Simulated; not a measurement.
# Lu2As2O8, a composed functional: a self-consistent calculation at fixed positions

Program: an electronic-structure code (development build), plane waves with its own PAW datasets. The cell is a slab in vacuum. It was generated, and needn't be a real material.

## Input

Lengths are in Å, energies in eV and positions fractional. Keys for the starting density, mixing and convergence are left out.

```yaml
crystal:
  lattice:
    - [6.379782, 0.0, 0.0]
    - [-0.016254, 7.126512, 0.0]
    - [0.0, 0.0, 13.882912]
  atoms:
    - { symbol: Lu, position: [0.458898, 0.665615, 0.205278] }
    - { symbol: Lu, position: [0.717551, 0.166555, 0.202832] }
    - { symbol: As, position: [0.22176, 0.150782, 0.200507] }
    - { symbol: As, position: [0.947954, 0.670321, 0.208981] }
    - { symbol: O, position: [0.540858, 0.6527, 0.049469] }
    - { symbol: O, position: [0.786474, 0.473309, 0.207461] }
    - { symbol: O, position: [0.039752, 0.180522, 0.115782] }
    - { symbol: O, position: [0.798655, 0.830391, 0.210159] }
    - { symbol: O, position: [0.141211, 0.656943, 0.111763] }
    - { symbol: O, position: [0.386515, 0.973788, 0.211168] }
    - { symbol: O, position: [0.631593, 0.15801, 0.053663] }
    - { symbol: O, position: [0.39857, 0.349161, 0.206567] }
kpoints:
  mp_grid: { grid: [3, 3, 1], shift: [0.0, 0.5, 0.0] }
magnetization:
  spin_polarized: false
scf:
  occupations: { method: fermi_dirac }
  lower_state_search: "off"
hamiltonian:
  pseudopotentials: { kind: paw }
  xc: { exchange: { slater: 0.59, pbe: 0.41 }, correlation: vwn5 }
basis:
  ecutwfc: 420
```

## Result

- Free energy: -43398.8932 eV per cell, -3616.5744 eV per atom (its zero depends on the PAW datasets)
- Energy extrapolated to zero smearing: -43398.6815 eV per cell
- Valence electrons: 128
- k-points at the start of the run: 5
- Spin: not polarised

Electrons near each atom are the smooth valence density's integral over a sphere (radii in Å: Lu 1.40, As 1.40, O 0.95). The spheres may overlap, only waves up to 11 Å⁻¹ are summed, and the values aren't ionic charges.

| Atom | Electrons |
|---|---|
| Lu 1 | 22.87 |
| Lu 2 | 22.91 |
| As 3 | 15.90 |
| As 4 | 16.43 |
| O 5 | 5.26 |
| O 6 | 5.73 |
| O 7 | 5.66 |
| O 8 | 6.05 |
| O 9 | 5.51 |
| O 10 | 5.81 |
| O 11 | 5.31 |
| O 12 | 5.67 |

Long-wave Fourier components of the smooth valence density, as its integral over the cell times exp(-iG·r), in electrons:

| h k l | d, Å | Re | Im |
|---|---|---|---|
| 0 0 1 | 13.883 | 48.8 | -109 |
| 0 1 0 | 7.127 | -0.30 | 0.57 |
| 0 0 2 | 6.941 | -69.7 | -69.0 |
| 1 0 0 | 6.380 | -17.3 | 11.0 |
| 0 1 1 | 6.340 | 0.54 | -1.02 |
| 0 1 -1 | 6.340 | -1.07 | -0.88 |
| 1 0 1 | 5.797 | 1.75 | 16.8 |
| 1 0 -1 | 5.797 | -15.6 | -9.19 |
| 0 1 2 | 4.973 | -2.25 | -1.88 |
| 0 1 -2 | 4.973 | 1.17 | -1.45 |
| 1 -1 0 | 4.759 | -4.70 | 7.01 |
| 1 1 0 | 4.748 | 10.9 | -1.47 |
| 1 0 2 | 4.697 | 10.7 | -0.06 |
| 1 0 -2 | 4.697 | 4.33 | -11.5 |

This state isn't known to be the ground state.
